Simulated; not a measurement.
# Ru2As2, r2SCAN: a self-consistent calculation at fixed positions

Program: an electronic-structure code (development build), plane waves with its own PAW datasets. The cell is a known structure type with other elements put in, at an estimated volume. It was generated, and needn't be a real material.

## Input

Lengths are in Å, energies in eV and positions fractional. Keys for the starting density, mixing and convergence are left out.

```yaml
crystal:
  lattice:
    - [1.864234, 3.228947, 0.0]
    - [-1.864234, 3.228947, 0.0]
    - [0.0, 0.0, 5.326383]
  atoms:
    - { symbol: Ru, position: [0.0, 0.0, 0.0] }
    - { symbol: Ru, position: [0.0, 0.0, 0.5] }
    - { symbol: As, position: [0.3333, 0.3334, 0.25] }
    - { symbol: As, position: [0.6666, 0.6667, 0.75] }
kpoints:
  mp_grid: { grid: [6, 6, 4], shift: [0.0, 0.0, 0.0] }
magnetization:
  spin_polarized: false
scf:
  occupations: { method: cold, width: 0.2339 }
  lower_state_search: "off"
hamiltonian:
  pseudopotentials: { kind: paw }
  xc: r2scan
basis:
  ecutwfc: 500
```

## Result

- Free energy: -21511.0900 eV per cell, -5377.7725 eV per atom (its zero depends on the PAW datasets)
- Energy extrapolated to zero smearing: -21511.0887 eV per cell
- Valence electrons: 62
- k-points at the start of the run: 39
- Spin: not polarised

Electrons near each atom are the smooth valence density's integral over a sphere (radii in Å: Ru 1.40, As 1.40). The spheres may overlap, only waves up to 11 Å⁻¹ are summed, and the values aren't ionic charges.

| Atom | Electrons |
|---|---|
| Ru 1 | 15.42 |
| Ru 2 | 15.42 |
| As 3 | 14.39 |
| As 4 | 14.39 |

Long-wave Fourier components of the smooth valence density, as the integral over the cell of the density times exp(-iG·r), in electrons:

| h k l | d, Å | Re | Im |
|---|---|---|---|
| 0 1 0 | 3.229 | 10.1 | 0.00 |
| 1 0 0 | 3.229 | 10.1 | 0.00 |
| 1 1 0 | 3.229 | 10.1 | 0.00 |
| 0 1 1 | 2.761 | -16.4 | 0.01 |
| 0 1 -1 | 2.761 | 16.4 | -0.01 |
| 1 0 1 | 2.761 | -16.4 | -0.01 |
| 1 0 -1 | 2.761 | 16.4 | 0.01 |
| 1 1 1 | 2.761 | 16.4 | 0.00 |
| 1 1 -1 | 2.761 | -16.4 | 0.00 |
| 0 0 2 | 2.663 | -1.24 | 0.00 |
| 0 1 2 | 2.054 | 19.4 | 0.00 |
| 0 1 -2 | 2.054 | 19.4 | 0.00 |
| 1 0 2 | 2.054 | 19.4 | 0.00 |
| 1 0 -2 | 2.054 | 19.4 | 0.00 |

This state isn't known to be the ground state.
